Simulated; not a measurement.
# CaCoO2, a composed functional: a self-consistent calculation at fixed positions

Program: an electronic-structure code (development build), plane waves with its own PAW datasets. The cell is a known structure type with other elements put in, at an estimated volume. It was generated, and needn't be a real material.

## Input

Lengths are in Å, energies in eV and positions fractional. Keys for the starting density, mixing and convergence are left out.

```yaml
crystal:
  lattice:
    - [3.84471588, 0.0, 0.0]
    - [0.0, 3.84471588, 0.0]
    - [0.0, 0.0, 3.31460873]
  atoms:
    - { symbol: Ca, position: [0.5, 0.5, 0.5] }
    - { symbol: Co, position: [0.0, 0.0, 0.0], spin: 3.0 }
    - { symbol: O, position: [0.5, 0.0, 0.0] }
    - { symbol: O, position: [0.0, 0.5, 0.0] }
kpoints:
  mp_grid: { grid: [5, 5, 5], shift: [0, 0, 0] }
magnetization:
  spin_polarized: true
scf:
  occupations: { method: gaussian, width: 0.1774 }
hamiltonian:
  pseudopotentials: { kind: paw }
  xc:
    exchange: pbe
    correlation: pbe
    exx: { coeff: 0.342, omega: 0.161 }
basis:
  ecutwfc: 420
```

## Result

- Free energy: -8079.7123 eV per cell, -2019.9281 eV per atom (its zero depends on the PAW datasets)
- Energy extrapolated to zero smearing: -8079.7123 eV per cell
- Valence electrons: 39
- k-points at the start of the run: 18
- Spin: collinear
- Total spin moment of the cell: about 3.0 μB

Electrons near each atom are the smooth valence density's integral over a sphere (radii in Å: Ca 1.40, Co 1.39, O 0.95). The spheres may overlap, only waves up to 11 Å⁻¹ are summed, and the values aren't ionic charges. The spin moments are the program's own, from other spheres that don't overlap.

| Atom | Electrons | Spin moment, μB |
|---|---|---|
| Ca 1 | 8.47 | -0.01 |
| Co 2 | 17.03 | 2.57 |
| O 3 | 5.79 | 0.14 |
| O 4 | 5.79 | 0.14 |

Long-wave Fourier components of the smooth valence density, as its integral over the cell times exp(-iG·r), in electrons:

| h k l | d, Å | Re | Im |
|---|---|---|---|
| 0 1 0 | 3.845 | 7.02 | 0.00 |
| 1 0 0 | 3.845 | 7.02 | 0.00 |
| 0 0 1 | 3.315 | 16.7 | 0.00 |
| 1 1 0 | 2.719 | 8.37 | 0.00 |
| 1 -1 0 | 2.719 | 8.48 | 0.00 |
| 0 1 1 | 2.510 | 16.0 | 0.00 |
| 0 1 -1 | 2.510 | 16.0 | 0.00 |
| 1 0 1 | 2.510 | 16.0 | 0.00 |
| 1 0 -1 | 2.510 | 16.0 | 0.00 |
| 1 1 1 | 2.102 | -0.38 | 0.00 |
| 1 1 -1 | 2.102 | -0.38 | 0.00 |
| 1 -1 1 | 2.102 | -0.38 | 0.00 |
| 1 -1 -1 | 2.102 | -0.38 | 0.00 |
| 0 2 0 | 1.922 | 18.5 | 0.00 |

This state isn't known to be the ground state.
